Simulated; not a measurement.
# NaRu, a composed functional: a self-consistent calculation at fixed positions

Program: an electronic-structure code (development build), plane waves with its own PAW datasets. The cell is a known structure type with other elements put in, at an estimated volume. It was generated, and needn't be a real material.

## Input

Lengths are in Å, energies in eV and positions fractional. Keys for the starting density, mixing and convergence are left out.

```yaml
crystal:
  lattice:
    - [0.0, 2.57412021, 2.57412021]
    - [2.57412021, 0.0, 2.57412021]
    - [2.57412021, 2.57412021, 0.0]
  atoms:
    - { symbol: Na, position: [0.0, 0.0, 0.0] }
    - { symbol: Ru, position: [0.5, 0.5, 0.5] }
kpoints:
  mp_grid: { grid: [6, 6, 6], shift: [0.0, 0.0, 0.0] }
magnetization:
  spin_polarized: false
scf:
  occupations: { method: fermi_dirac }
  lower_state_search: "off"
hamiltonian:
  pseudopotentials: { kind: paw }
  xc:
    exchange: { pbe: { weight: 1.0, kappa: 0.996, mu: 0.1671 } }
    correlation: pbesol
basis:
  ecutwfc: 420
```

## Result

- Free energy: -7328.7874 eV per cell, -3664.3937 eV per atom (its zero depends on the PAW datasets)
- Energy extrapolated to zero smearing: -7328.7163 eV per cell
- Valence electrons: 25
- k-points at the start of the run: 16
- Spin: not polarised

Electrons near each atom are the smooth valence density's integral over a sphere (radii in Å: Na 1.40, Ru 1.40). The spheres may overlap, only waves up to 11 Å⁻¹ are summed, and the values aren't ionic charges.

| Atom | Electrons |
|---|---|
| Na 1 | 8.95 |
| Ru 2 | 14.80 |

Long-wave Fourier components of the smooth valence density, as its integral over the cell times exp(-iG·r), in electrons:

| h k l | d, Å | Re | Im |
|---|---|---|---|
| 1 1 1 | 2.972 | -2.94 | 0.00 |
| 0 0 1 | 2.972 | -2.94 | 0.00 |
| 0 1 0 | 2.972 | -2.94 | 0.00 |
| 1 0 0 | 2.972 | -2.94 | 0.00 |
| 0 1 1 | 2.574 | 14.4 | 0.00 |
| 1 0 1 | 2.574 | 14.4 | 0.00 |
| 1 1 0 | 2.574 | 14.4 | 0.00 |
| 1 2 1 | 1.820 | 9.86 | 0.00 |
| 2 1 1 | 1.820 | 9.86 | 0.00 |
| 0 1 -1 | 1.820 | 9.86 | 0.00 |
| 1 0 -1 | 1.820 | 9.86 | 0.00 |
| 1 1 2 | 1.820 | 9.86 | 0.00 |
| 1 -1 0 | 1.820 | 9.86 | 0.00 |
| 0 1 2 | 1.552 | 0.69 | 0.00 |

This state isn't known to be the ground state.
